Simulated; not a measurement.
# F6FeSn, a composed functional: a self-consistent calculation at fixed positions

Program: an electronic-structure code (development build), plane waves with its own PAW datasets. The cell is strained, with displaced atoms. It was generated, and needn't be a real material.

## Input

Lengths are in Å, energies in eV and positions fractional. Keys for the starting density, mixing and convergence are left out.

```yaml
crystal:
  lattice:
    - [5.270904, -0.048327, 0.012668]
    - [-2.677305, 4.675835, -0.045071]
    - [-2.638135, 1.534933, 4.667194]
  atoms:
    - { symbol: F, position: [0.388576, 0.977292, 0.242345] }
    - { symbol: F, position: [0.008931, 0.169464, 0.245952] }
    - { symbol: F, position: [0.820217, 0.585072, 0.259867] }
    - { symbol: F, position: [0.558126, 0.023357, 0.743133] }
    - { symbol: F, position: [0.976709, 0.819019, 0.736618] }
    - { symbol: F, position: [0.183689, 0.426729, 0.74985] }
    - { symbol: Fe, position: [0.509244, 0.49828, 0.510145] }
    - { symbol: Sn, position: [0.018064, 0.996654, 0.020863] }
kpoints:
  mp_grid: { grid: [3, 3, 2], shift: [0, 0, 0] }
magnetization:
  spin_polarized: false
scf:
  occupations: { method: fermi_dirac, width: 0.0954 }
hamiltonian:
  pseudopotentials: { kind: paw }
  xc:
    exchange: hjs_pbesol
    correlation: pbesol
    exx: { coeff: 0.151, omega: 0.203 }
total_charge: 1
basis:
  ecutwfc: 420
```

## Result

The hybrid ran on the mesh above. Its free energy and density were then corrected to a 4×4×4 mesh, by adding the change that a PBEsol run showed between the two meshes.

- Free energy: -15225.5762 eV per cell, -1903.1970 eV per atom (its zero depends on the PAW datasets)
- Valence electrons: 71
- k-points at the start of the run: 10
- Spin: not polarised

Electrons near each atom are the smooth valence density's integral over a sphere (radii in Å: F 0.96, Fe 1.40, Sn 1.40). The spheres may overlap, only waves up to 11 Å⁻¹ are summed, and the values aren't ionic charges.

| Atom | Electrons |
|---|---|
| F 1 | 6.77 |
| F 2 | 6.67 |
| F 3 | 6.63 |
| F 4 | 6.54 |
| F 5 | 6.59 |
| F 6 | 6.58 |
| Fe 7 | 14.22 |
| Sn 8 | 12.92 |

Long-wave Fourier components of the smooth valence density, as its integral over the cell times exp(-iG·r), in electrons:

| h k l | d, Å | Re | Im |
|---|---|---|---|
| 0 0 1 | 4.686 | -3.56 | -0.55 |
| 0 1 0 | 4.438 | 4.34 | 0.62 |
| 1 -1 -1 | 4.374 | 3.63 | 1.80 |
| 1 0 0 | 4.324 | 4.19 | -1.67 |
| 1 -1 0 | 3.884 | 18.0 | -3.98 |
| 0 1 1 | 3.849 | 18.6 | -3.08 |
| 1 0 -1 | 3.827 | 17.4 | 0.76 |
| 0 1 -1 | 2.827 | 21.3 | 1.97 |
| 1 -1 -2 | 2.781 | 21.3 | 2.77 |
| 1 0 1 | 2.776 | 20.6 | -4.81 |
| 1 -2 -1 | 2.694 | 3.22 | -0.18 |
| 1 1 0 | 2.651 | 5.41 | -1.82 |
| 2 -1 -1 | 2.635 | 4.99 | -3.64 |
| 1 -1 1 | 2.415 | -8.55 | -0.62 |

This state isn't known to be the ground state.
